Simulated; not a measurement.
# Br2B2N2H10, r2SCAN: a self-consistent calculation at fixed positions

Program: an electronic-structure code (development build), plane waves with its own PAW datasets. The cell is a known structure type with other elements put in, then strained and with its atoms displaced. It was generated, and needn't be a real material.

## Input

Lengths are in Å, energies in eV and positions fractional. Keys for the starting density, mixing and convergence are left out.

```yaml
crystal:
  lattice:
    - [3.307945, 2.830606, 0.031822]
    - [3.385706, -2.918605, 0.019796]
    - [-0.063851, -0.016835, -8.248148]
  atoms:
    - { symbol: Br, position: [0.625647, 0.342038, 0.148193] }
    - { symbol: Br, position: [0.32927, 0.648743, 0.657923] }
    - { symbol: B, position: [0.842963, 0.148937, 0.976985] }
    - { symbol: B, position: [0.129989, 0.858473, 0.479215] }
    - { symbol: "N", position: [0.117887, 0.899426, 0.044926] }
    - { symbol: "N", position: [0.899208, 0.100829, 0.555123] }
    - { symbol: H, position: [0.978142, 0.318574, 0.909199] }
    - { symbol: H, position: [0.037199, 0.692818, 0.412656] }
    - { symbol: H, position: [0.677176, 0.038828, 0.918263] }
    - { symbol: H, position: [0.340797, 0.969722, 0.412678] }
    - { symbol: H, position: [0.204524, 0.79845, 0.957108] }
    - { symbol: H, position: [0.785181, 0.205963, 0.451077] }
    - { symbol: H, position: [0.009918, 0.748156, 0.109719] }
    - { symbol: H, position: [0.987322, 0.270912, 0.611085] }
    - { symbol: H, position: [0.251345, 0.980012, 0.117374] }
    - { symbol: H, position: [0.744784, 0.013176, 0.604255] }
kpoints:
  mp_grid: { grid: [4, 4, 3], shift: [0.5, 0.0, 0.0] }
magnetization:
  spin_polarized: false
scf:
  occupations: { method: fermi_dirac, width: 0.1205 }
  lower_state_search: "off"
hamiltonian:
  pseudopotentials: { kind: paw }
  xc: r2scan
basis:
  ecutwfc: 500
```

## Result

- Free energy: -6832.1847 eV per cell, -427.0115 eV per atom (its zero depends on the PAW datasets)
- Energy extrapolated to zero smearing: -6832.1847 eV per cell
- Valence electrons: 40
- k-points at the start of the run: 24
- Spin: not polarised

Electrons near each atom are the smooth valence density's integral over a sphere (radii in Å: Br 1.40, B 1.15, N 1.02, H 0.66). The spheres may overlap, only waves up to 11 Å⁻¹ are summed, and the values aren't ionic charges.

| Atom | Electrons |
|---|---|
| Br 1 | 6.38 |
| Br 2 | 6.36 |
| B 3 | 3.99 |
| B 4 | 4.09 |
| N 5 | 5.80 |
| N 6 | 5.75 |
| H 7 | 0.83 |
| H 8 | 0.95 |
| H 9 | 0.95 |
| H 10 | 0.78 |
| H 11 | 1.19 |
| H 12 | 0.88 |
| H 13 | 0.92 |
| H 14 | 0.96 |
| H 15 | 1.13 |
| H 16 | 1.14 |

Long-wave Fourier components of the smooth valence density, as its integral over the cell times exp(-iG·r), in electrons:

| h k l | d, Å | Re | Im |
|---|---|---|---|
| 0 0 1 | 8.247 | 0.39 | 0.46 |
| 0 1 0 | 4.419 | 6.72 | -0.19 |
| 1 0 0 | 4.303 | 6.09 | -0.93 |
| 0 0 2 | 4.124 | 10.5 | -10.8 |
| 0 1 -1 | 3.906 | 2.13 | -1.44 |
| 0 1 1 | 3.884 | -2.05 | -1.84 |
| 1 0 -1 | 3.836 | -2.83 | 0.00 |
| 1 0 1 | 3.795 | 0.92 | 1.95 |
| 1 1 0 | 3.346 | 17.9 | 1.04 |
| 1 1 -1 | 3.117 | 0.18 | -0.61 |
| 1 1 1 | 3.084 | 0.35 | -0.02 |
| 0 1 -2 | 3.025 | 8.49 | -0.43 |
| 0 1 2 | 3.005 | 7.85 | 0.25 |
| 1 0 -2 | 2.997 | 8.16 | -0.21 |

This state isn't known to be the ground state.
